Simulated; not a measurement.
# Mn4Y2, PBE: a self-consistent calculation at fixed positions

Program: an electronic-structure code (development build), plane waves with its own PAW datasets. The cell is disordered. It was generated, and needn't be a real material.

## Input

Lengths are in Å, energies in eV and positions fractional. Keys for the starting density, mixing and convergence are left out.

```yaml
crystal:
  lattice:
    - [6.243016, -1.154524, -0.021047]
    - [-0.408584, 4.783241, -0.473006]
    - [1.147404, 0.535662, 4.157839]
  atoms:
    - { symbol: Mn, position: [0.938787, 0.659099, 0.077239] }
    - { symbol: Mn, position: [0.557403, 0.501523, 0.494061] }
    - { symbol: Mn, position: [0.141791, 0.417351, 0.651412] }
    - { symbol: Mn, position: [0.569705, 0.760512, 0.986831] }
    - { symbol: "Y", position: [0.794881, 0.094418, 0.405679] }
    - { symbol: "Y", position: [0.308691, 0.157819, 0.095983] }
kpoints:
  mp_grid: { grid: [3, 4, 4], shift: [0.0, 0.0, 0.5] }
magnetization:
  spin_polarized: false
scf:
  occupations: { method: fermi_dirac }
  lower_state_search: "off"
hamiltonian:
  pseudopotentials: { kind: paw }
  xc: pbe
basis:
  ecutwfc: 420
```

## Result

- Free energy: -23285.8568 eV per cell, -3880.9761 eV per atom (its zero depends on the PAW datasets)
- Energy extrapolated to zero smearing: -23285.6198 eV per cell
- Valence electrons: 82
- k-points at the start of the run: 24
- Spin: not polarised

Electrons near each atom are the smooth valence density's integral over a sphere (radii in Å: Mn 1.40, Y 1.40). The spheres may overlap, only waves up to 11 Å⁻¹ are summed, and the values aren't ionic charges.

| Atom | Electrons |
|---|---|
| Mn 1 | 14.33 |
| Mn 2 | 14.61 |
| Mn 3 | 14.31 |
| Mn 4 | 14.45 |
| Y 5 | 9.10 |
| Y 6 | 9.01 |

Long-wave Fourier components of the smooth valence density, as its integral over the cell times exp(-iG·r), in electrons:

| h k l | d, Å | Re | Im |
|---|---|---|---|
| 1 0 0 | 5.939 | -4.59 | 5.33 |
| 0 1 0 | 4.642 | -19.1 | 6.39 |
| 1 -1 0 | 4.264 | 13.9 | 8.34 |
| 0 0 1 | 4.215 | 3.61 | -3.33 |
| 1 0 1 | 3.918 | 11.7 | 0.33 |
| 1 1 0 | 3.253 | -15.4 | -0.77 |
| 0 1 1 | 3.239 | 13.7 | 11.7 |
| 1 -1 1 | 3.175 | -16.9 | -11.4 |
| 1 0 -1 | 3.099 | -6.14 | -0.08 |
| 0 1 -1 | 3.014 | 6.77 | 28.1 |
| 2 0 0 | 2.970 | 11.3 | -11.3 |
| 2 -1 0 | 2.883 | -16.0 | -4.19 |
| 1 -1 -1 | 2.846 | 10.3 | -7.63 |
| 1 1 1 | 2.841 | -21.5 | -9.46 |

This state isn't known to be the ground state.
